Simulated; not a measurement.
# Pb12Au4, a composed functional: a self-consistent calculation at fixed positions

Program: an electronic-structure code (development build), plane waves with its own PAW datasets. The cell matches entry 1510273 of the Crystallography Open Database, at 0.970 times its volume per atom.

## Input

Lengths are in Å, energies in eV and positions fractional. Keys for the starting density, mixing and convergence are left out.

```yaml
crystal:
  lattice:
    - [-5.91937001, 5.91937001, 2.90895038]
    - [5.91937001, -5.91937001, 2.90895038]
    - [5.91937001, 5.91937001, -2.90895038]
  atoms:
    - { symbol: Pb, position: [0.45, 0.45, 0.4] }
    - { symbol: Pb, position: [0.55, 0.95, 0.0] }
    - { symbol: Pb, position: [0.05, 0.05, 0.6] }
    - { symbol: Pb, position: [0.95, 0.55, 0.0] }
    - { symbol: Pb, position: [0.847, 0.847, 0.194] }
    - { symbol: Pb, position: [0.153, 0.347, 0.0] }
    - { symbol: Pb, position: [0.653, 0.653, 0.806] }
    - { symbol: Pb, position: [0.347, 0.153, 0.0] }
    - { symbol: Au, position: [0.5, 0.794, 0.294] }
    - { symbol: Au, position: [0.206, 0.5, 0.706] }
    - { symbol: Au, position: [0.5, 0.206, 0.706] }
    - { symbol: Au, position: [0.794, 0.5, 0.294] }
    - { symbol: Pb, position: [0.0, 0.36, 0.36] }
    - { symbol: Pb, position: [0.64, 0.0, 0.64] }
    - { symbol: Pb, position: [0.0, 0.64, 0.64] }
    - { symbol: Pb, position: [0.36, 0.0, 0.36] }
kpoints:
  mp_grid: { grid: [4, 4, 2], shift: [0.5, 0.5, 0.0] }
magnetization:
  spin_polarized: false
scf:
  occupations: { method: fermi_dirac }
  lower_state_search: "off"
hamiltonian:
  pseudopotentials: { kind: paw }
  xc: { exchange: slater, correlation: lda }
basis:
  ecutwfc: 420
```

## Result

- Free energy: -190689.0117 eV per cell, -11918.0632 eV per atom (its zero depends on the PAW datasets)
- Energy extrapolated to zero smearing: -190688.8929 eV per cell
- Valence electrons: 244
- k-points at the start of the run: 12
- Spin: not polarised

Electrons near each atom are the smooth valence density's integral over a sphere (radii in Å: Pb 1.40, Au 1.40). The spheres may overlap, only waves up to 11 Å⁻¹ are summed, and the values aren't ionic charges.

| Atom | Electrons |
|---|---|
| Pb 1 | 12.02 |
| Pb 2 | 12.02 |
| Pb 3 | 12.02 |
| Pb 4 | 12.02 |
| Pb 5 | 12.02 |
| Pb 6 | 12.02 |
| Pb 7 | 12.02 |
| Pb 8 | 12.02 |
| Au 9 | 17.88 |
| Au 10 | 17.88 |
| Au 11 | 17.88 |
| Au 12 | 17.88 |
| Pb 13 | 12.05 |
| Pb 14 | 12.04 |
| Pb 15 | 12.04 |
| Pb 16 | 12.05 |

Long-wave Fourier components of the smooth valence density, as its integral over the cell times exp(-iG·r), in electrons:

| h k l | d, Å | Re | Im |
|---|---|---|---|
| 0 0 1 | 8.371 | -12.8 | 0.00 |
| 1 -1 0 | 8.371 | -12.8 | 0.00 |
| 1 -1 1 | 5.919 | 2.27 | 0.00 |
| 1 -1 -1 | 5.919 | 2.27 | 0.00 |
| 0 1 0 | 5.221 | -15.3 | 0.00 |
| 0 1 -1 | 5.221 | -15.3 | 0.00 |
| 1 0 0 | 5.221 | -15.3 | 0.00 |
| 1 0 -1 | 5.221 | -15.3 | 0.00 |
| 0 0 2 | 4.186 | -26.9 | 0.00 |
| 2 -2 0 | 4.186 | -26.9 | 0.00 |
| 0 1 1 | 3.916 | 16.3 | 0.77 |
| 0 1 -2 | 3.916 | 16.3 | 0.78 |
| 1 0 1 | 3.916 | 16.3 | 0.77 |
| 1 0 -2 | 3.916 | 16.3 | 0.78 |

This state isn't known to be the ground state.
